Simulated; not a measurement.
# Pr3Ga3Mg3, a composed functional: a self-consistent calculation at fixed positions

Program: an electronic-structure code (development build), plane waves with its own PAW datasets. The cell is strained, with displaced atoms. It was generated, and needn't be a real material.

## Input

Lengths are in Å, energies in eV and positions fractional. Keys for the starting density, mixing and convergence are left out.

```yaml
crystal:
  lattice:
    - [3.823297, 6.615776, 0.050296]
    - [-3.83743, 6.623936, 0.00718]
    - [0.026121, 0.020104, 4.613618]
  atoms:
    - { symbol: Pr, position: [0.424421, 0.51241, 0.017981] }
    - { symbol: Pr, position: [0.640996, 0.004974, 0.05351] }
    - { symbol: Pr, position: [0.007451, 0.429048, 0.996534] }
    - { symbol: Ga, position: [0.977824, 0.966858, 0.993148] }
    - { symbol: Ga, position: [0.302101, 0.385504, 0.506469] }
    - { symbol: Ga, position: [0.69589, 0.656265, 0.503031] }
    - { symbol: Mg, position: [0.721918, 0.288672, 0.523999] }
    - { symbol: Mg, position: [0.259532, 0.986563, 0.488707] }
    - { symbol: Mg, position: [0.995903, 0.784311, 0.537961] }
kpoints:
  mp_grid: { grid: [3, 3, 4], shift: [0.5, 0.5, 0.5] }
magnetization:
  spin_polarized: false
scf:
  occupations: { method: gaussian, width: 0.0169 }
  lower_state_search: "off"
hamiltonian:
  pseudopotentials: { kind: paw }
  xc: { exchange: { rpw86: 0.66, pbe: 0.34 }, correlation: lda }
basis:
  ecutwfc: 420
```

## Result

- Free energy: -38461.1269 eV per cell, -4273.4585 eV per atom (its zero depends on the PAW datasets)
- Energy extrapolated to zero smearing: -38461.1231 eV per cell
- Valence electrons: 108
- k-points at the start of the run: 18
- Spin: not polarised

Electrons near each atom are the smooth valence density's integral over a sphere (radii in Å: Pr 1.40, Ga 1.40, Mg 1.40). The spheres may overlap, only waves up to 11 Å⁻¹ are summed, and the values aren't ionic charges.

| Atom | Electrons |
|---|---|
| Pr 1 | 10.53 |
| Pr 2 | 10.57 |
| Pr 3 | 10.45 |
| Ga 4 | 12.26 |
| Ga 5 | 12.19 |
| Ga 6 | 12.02 |
| Mg 7 | 9.01 |
| Mg 8 | 8.82 |
| Mg 9 | 9.07 |

Long-wave Fourier components of the smooth valence density, as its integral over the cell times exp(-iG·r), in electrons:

| h k l | d, Å | Re | Im |
|---|---|---|---|
| 0 1 0 | 6.637 | -4.75 | 1.25 |
| 1 0 0 | 6.624 | 5.37 | 4.65 |
| 1 1 0 | 6.620 | 4.08 | 13.3 |
| 0 0 1 | 4.613 | -10.0 | 0.07 |
| 1 -1 0 | 3.830 | 17.8 | -3.60 |
| 1 2 0 | 3.828 | 13.3 | -2.60 |
| 2 1 0 | 3.820 | 8.25 | 2.82 |
| 1 0 1 | 3.811 | 7.50 | 7.60 |
| 1 1 1 | 3.800 | 5.78 | 10.9 |
| 0 1 -1 | 3.798 | 9.55 | -0.90 |
| 0 1 1 | 3.778 | 8.44 | -5.29 |
| 1 1 -1 | 3.769 | 6.44 | 6.42 |
| 1 0 -1 | 3.761 | 7.61 | -1.21 |
| 0 2 0 | 3.318 | 17.2 | 16.1 |

This state isn't known to be the ground state.
